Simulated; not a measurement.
# Ti3Fe8, r2SCAN: a self-consistent calculation at fixed positions

Program: an electronic-structure code (development build), plane waves with its own PAW datasets. The cell is a crystal's, with a point defect. It was generated, and needn't be a real material.

## Input

Lengths are in Å, energies in eV and positions fractional. Keys for the starting density, mixing and convergence are left out.

```yaml
crystal:
  lattice:
    - [2.365863, 4.264008, -0.014563]
    - [-2.40666, 4.287563, -0.011109]
    - [-0.005629, -0.024157, 7.925643]
  atoms:
    - { symbol: Ti, position: [0.343907, 0.340608, 0.064531] }
    - { symbol: Ti, position: [0.332708, 0.368277, 0.443216] }
    - { symbol: Ti, position: [0.651181, 0.665727, 0.932432] }
    - { symbol: Fe, position: [0.846655, 0.821826, 0.248142] }
    - { symbol: Fe, position: [0.170343, 0.661842, 0.742679] }
    - { symbol: Fe, position: [0.362993, 0.801644, 0.235645] }
    - { symbol: Fe, position: [0.157447, 0.173618, 0.741601] }
    - { symbol: Fe, position: [0.823256, 0.363249, 0.265321] }
    - { symbol: Fe, position: [0.653827, 0.148662, 0.759717] }
    - { symbol: Fe, position: [0.980544, 0.996062, 0.999106] }
    - { symbol: Fe, position: [0.016336, 0.976201, 0.496775] }
kpoints:
  mp_grid: { grid: [4, 4, 3], shift: [0.0, 0.0, 0.0] }
magnetization:
  spin_polarized: false
scf:
  occupations: { method: fermi_dirac, width: 0.0507 }
  lower_state_search: "off"
hamiltonian:
  pseudopotentials: { kind: paw }
  xc: r2scan
basis:
  ecutwfc: 500
```

## Result

- Free energy: -43392.5784 eV per cell, -3944.7799 eV per atom (its zero depends on the PAW datasets)
- Energy extrapolated to zero smearing: -43392.4814 eV per cell
- Valence electrons: 164
- k-points at the start of the run: 26
- Spin: not polarised

Electrons near each atom are the smooth valence density's integral over a sphere (radii in Å: Ti 1.40, Fe 1.40). The spheres may overlap, only waves up to 11 Å⁻¹ are summed, and the values aren't ionic charges.

| Atom | Electrons |
|---|---|
| Ti 1 | 10.79 |
| Ti 2 | 10.71 |
| Ti 3 | 10.74 |
| Fe 4 | 16.03 |
| Fe 5 | 15.98 |
| Fe 6 | 16.10 |
| Fe 7 | 15.85 |
| Fe 8 | 16.01 |
| Fe 9 | 15.98 |
| Fe 10 | 16.00 |
| Fe 11 | 15.86 |

Long-wave Fourier components of the smooth valence density, as its integral over the cell times exp(-iG·r), in electrons:

| h k l | d, Å | Re | Im |
|---|---|---|---|
| 0 0 1 | 7.926 | 9.32 | -3.79 |
| 1 1 0 | 4.276 | 26.5 | 11.7 |
| 0 1 0 | 4.185 | 19.3 | -0.66 |
| 1 0 0 | 4.150 | 22.6 | -6.68 |
| 0 0 2 | 3.963 | -33.1 | 5.41 |
| 1 1 -1 | 3.772 | 10.9 | -4.67 |
| 1 1 1 | 3.753 | -18.0 | -5.42 |
| 0 1 -1 | 3.703 | -17.4 | -1.42 |
| 0 1 1 | 3.698 | 15.8 | 13.1 |
| 1 0 -1 | 3.683 | -22.4 | 6.97 |
| 1 0 1 | 3.670 | 8.16 | 11.5 |
| 1 1 -2 | 2.915 | 4.77 | 7.20 |
| 1 1 2 | 2.898 | 12.8 | 6.28 |
| 0 1 -2 | 2.880 | 7.37 | -1.07 |

This state isn't known to be the ground state.
